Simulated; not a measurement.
# Mn2P2, PBE: a self-consistent calculation at fixed positions

Program: an electronic-structure code (development build), plane waves with its own PAW datasets. The cell is a known structure type with other elements put in, at an estimated volume. It was generated, and needn't be a real material.

## Input

Lengths are in Å, energies in eV and positions fractional. Keys for the starting density, mixing and convergence are left out.

```yaml
crystal:
  lattice:
    - [1.764832, 3.056774, 0.0]
    - [-1.764832, 3.056774, 0.0]
    - [0.0, 0.0, 5.41437]
  atoms:
    - { symbol: Mn, position: [0.0, 0.0, 0.0] }
    - { symbol: Mn, position: [0.0, 0.0, 0.5] }
    - { symbol: P, position: [0.33333, 0.33334, 0.25] }
    - { symbol: P, position: [0.66666, 0.66667, 0.75] }
kpoints:
  mp_grid: { grid: [6, 6, 4], shift: [0.0, 0.0, 0.5] }
magnetization:
  spin_polarized: false
scf:
  occupations: { method: fermi_dirac }
  lower_state_search: "off"
hamiltonian:
  pseudopotentials: { kind: paw }
  xc: pbe
basis:
  ecutwfc: 420
```

## Result

- Free energy: -9309.8843 eV per cell, -2327.4711 eV per atom (its zero depends on the PAW datasets)
- Energy extrapolated to zero smearing: -9309.7517 eV per cell
- Valence electrons: 40
- k-points at the start of the run: 14
- Spin: not polarised

Electrons near each atom are the smooth valence density's integral over a sphere (radii in Å: Mn 1.40, P 1.39). The spheres may overlap, only waves up to 11 Å⁻¹ are summed, and the values aren't ionic charges.

| Atom | Electrons |
|---|---|
| Mn 1 | 14.74 |
| Mn 2 | 14.74 |
| P 3 | 4.66 |
| P 4 | 4.66 |

Long-wave Fourier components of the smooth valence density, as the integral over the cell of the density times exp(-iG·r), in electrons:

| h k l | d, Å | Re | Im |
|---|---|---|---|
| 1 1 0 | 3.057 | 19.2 | 0.00 |
| 0 1 0 | 3.057 | 19.2 | 0.00 |
| 1 0 0 | 3.057 | 19.2 | 0.00 |
| 0 0 2 | 2.707 | 16.7 | 0.00 |
| 1 1 1 | 2.662 | 2.17 | 0.00 |
| 1 1 -1 | 2.662 | -2.17 | 0.00 |
| 0 1 1 | 2.662 | -2.17 | 0.00 |
| 0 1 -1 | 2.662 | 2.17 | 0.00 |
| 1 0 1 | 2.662 | -2.17 | 0.00 |
| 1 0 -1 | 2.662 | 2.17 | 0.00 |
| 0 1 2 | 2.027 | 15.4 | 0.00 |
| 0 1 -2 | 2.027 | 15.4 | 0.00 |
| 1 0 2 | 2.027 | 15.4 | 0.00 |
| 1 0 -2 | 2.027 | 15.4 | 0.00 |

This state isn't known to be the ground state. Spin polarisation was switched off, and a magnetic state may lie much lower.
